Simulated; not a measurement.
# HoDyAlSi2, PBE: a self-consistent calculation at fixed positions

Program: an electronic-structure code (development build), plane waves with its own PAW datasets. The cell is a crystal's, with a point defect. It was generated, and needn't be a real material.

## Input

Lengths are in Å, energies in eV and positions fractional. Keys for the starting density, mixing and convergence are left out.

```yaml
crystal:
  lattice:
    - [-0.116075, 0.103846, 4.088899]
    - [4.354702, -2.879133, 1.84667]
    - [4.413721, 2.793749, -2.094231]
  atoms:
    - { symbol: Ho, position: [0.468254, 0.720043, 0.706958] }
    - { symbol: Dy, position: [0.495965, 0.310252, 0.291543] }
    - { symbol: Al, position: [0.961329, 0.006685, 0.972639] }
    - { symbol: Si, position: [0.810354, 0.723756, 0.324184] }
    - { symbol: Si, position: [0.201112, 0.308107, 0.713025] }
kpoints:
  mp_grid: { grid: [5, 4, 4], shift: [0.0, 0.5, 0.0] }
magnetization:
  spin_polarized: false
scf:
  occupations: { method: fermi_dirac }
  lower_state_search: "off"
hamiltonian:
  pseudopotentials: { kind: paw }
  xc: pbe
basis:
  ecutwfc: 420
```

## Result

- Free energy: -23730.6181 eV per cell, -4746.1236 eV per atom (its zero depends on the PAW datasets)
- Energy extrapolated to zero smearing: -23729.9030 eV per cell
- Valence electrons: 52
- k-points at the start of the run: 40
- Spin: not polarised

Electrons near each atom are the smooth valence density's integral over a sphere (radii in Å: Ho 1.40, Dy 1.40, Al 1.40, Si 1.40). The spheres may overlap, only waves up to 11 Å⁻¹ are summed, and the values aren't ionic charges.

| Atom | Electrons |
|---|---|
| Ho 1 | 19.03 |
| Dy 2 | 17.93 |
| Al 3 | 2.07 |
| Si 4 | 3.49 |
| Si 5 | 3.52 |

Long-wave Fourier components of the smooth valence density, as its integral over the cell times exp(-iG·r), in electrons:

| h k l | d, Å | Re | Im |
|---|---|---|---|
| 0 1 0 | 4.857 | -8.95 | 1.93 |
| 0 0 1 | 4.780 | -8.94 | 1.41 |
| 0 1 1 | 4.378 | -21.7 | 1.19 |
| 1 0 -1 | 3.780 | 2.57 | 1.28 |
| 1 1 0 | 3.622 | 8.28 | 0.02 |
| 1 0 0 | 3.413 | -26.3 | -3.10 |
| 1 1 -1 | 3.255 | -26.1 | -0.43 |
| 0 1 -1 | 2.885 | 24.1 | -2.67 |
| 1 -1 -1 | 2.770 | 22.5 | 4.17 |
| 1 0 -2 | 2.657 | 22.3 | 1.91 |
| 0 2 1 | 2.623 | 17.0 | -3.70 |
| 1 1 1 | 2.620 | 19.7 | 0.86 |
| 0 1 2 | 2.587 | 16.6 | -1.81 |
| 1 2 0 | 2.570 | 18.8 | -0.94 |

This state isn't known to be the ground state.
